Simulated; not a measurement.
# Pd2Na2Sb2, PBE: a self-consistent calculation at fixed positions

Program: an electronic-structure code (development build), plane waves with its own PAW datasets. The cell is a known structure type with other elements put in, then strained and with its atoms displaced. It was generated, and needn't be a real material.

## Input

Lengths are in Å, energies in eV and positions fractional. Keys for the starting density, mixing and convergence are left out.

```yaml
crystal:
  lattice:
    - [2.242971, 3.91052, -0.018072]
    - [-2.242194, 3.910072, -0.053036]
    - [0.059125, -0.069425, 7.634011]
  atoms:
    - { symbol: Pd, position: [0.314681, 0.295391, 0.269351] }
    - { symbol: Pd, position: [0.715451, 0.692331, 0.760586] }
    - { symbol: Na, position: [0.019225, 0.955159, 0.983341] }
    - { symbol: Na, position: [0.991356, 0.102976, 0.494534] }
    - { symbol: Sb, position: [0.331932, 0.355906, 0.729964] }
    - { symbol: Sb, position: [0.767119, 0.601643, 0.26579] }
kpoints:
  mp_grid: { grid: [5, 5, 3], shift: [0.5, 0.0, 0.0] }
magnetization:
  spin_polarized: false
scf:
  occupations: { method: fermi_dirac }
  lower_state_search: "off"
hamiltonian:
  pseudopotentials: { kind: paw }
  xc: pbe
basis:
  ecutwfc: 420
```

## Result

- Free energy: -29887.0206 eV per cell, -4981.1701 eV per atom (its zero depends on the PAW datasets)
- Energy extrapolated to zero smearing: -29886.9673 eV per cell
- Valence electrons: 84
- k-points at the start of the run: 38
- Spin: not polarised

Electrons near each atom are the smooth valence density's integral over a sphere (radii in Å: Pd 1.40, Na 1.40, Sb 1.40). The spheres may overlap, only waves up to 11 Å⁻¹ are summed, and the values aren't ionic charges.

| Atom | Electrons |
|---|---|
| Pd 1 | 17.62 |
| Pd 2 | 17.40 |
| Na 3 | 8.34 |
| Na 4 | 8.49 |
| Sb 5 | 13.23 |
| Sb 6 | 13.50 |

Long-wave Fourier components of the smooth valence density, as its integral over the cell times exp(-iG·r), in electrons:

| h k l | d, Å | Re | Im |
|---|---|---|---|
| 0 0 1 | 7.632 | -4.01 | 0.64 |
| 1 1 0 | 3.910 | -20.3 | 0.34 |
| 1 0 0 | 3.891 | 2.10 | 1.59 |
| 0 1 0 | 3.890 | -11.1 | -4.73 |
| 0 0 2 | 3.816 | -33.0 | 6.57 |
| 1 1 -1 | 3.506 | 4.10 | 0.59 |
| 0 1 -1 | 3.498 | 14.0 | 7.50 |
| 1 0 1 | 3.473 | -5.17 | -1.96 |
| 1 0 -1 | 3.460 | 6.92 | 4.28 |
| 1 1 1 | 3.454 | 1.33 | 5.73 |
| 0 1 1 | 3.434 | -8.28 | 10.3 |
| 1 1 -2 | 2.756 | 34.8 | -2.96 |
| 0 1 -2 | 2.755 | 30.8 | -0.93 |
| 1 0 2 | 2.731 | 19.7 | -0.64 |

This state isn't known to be the ground state.
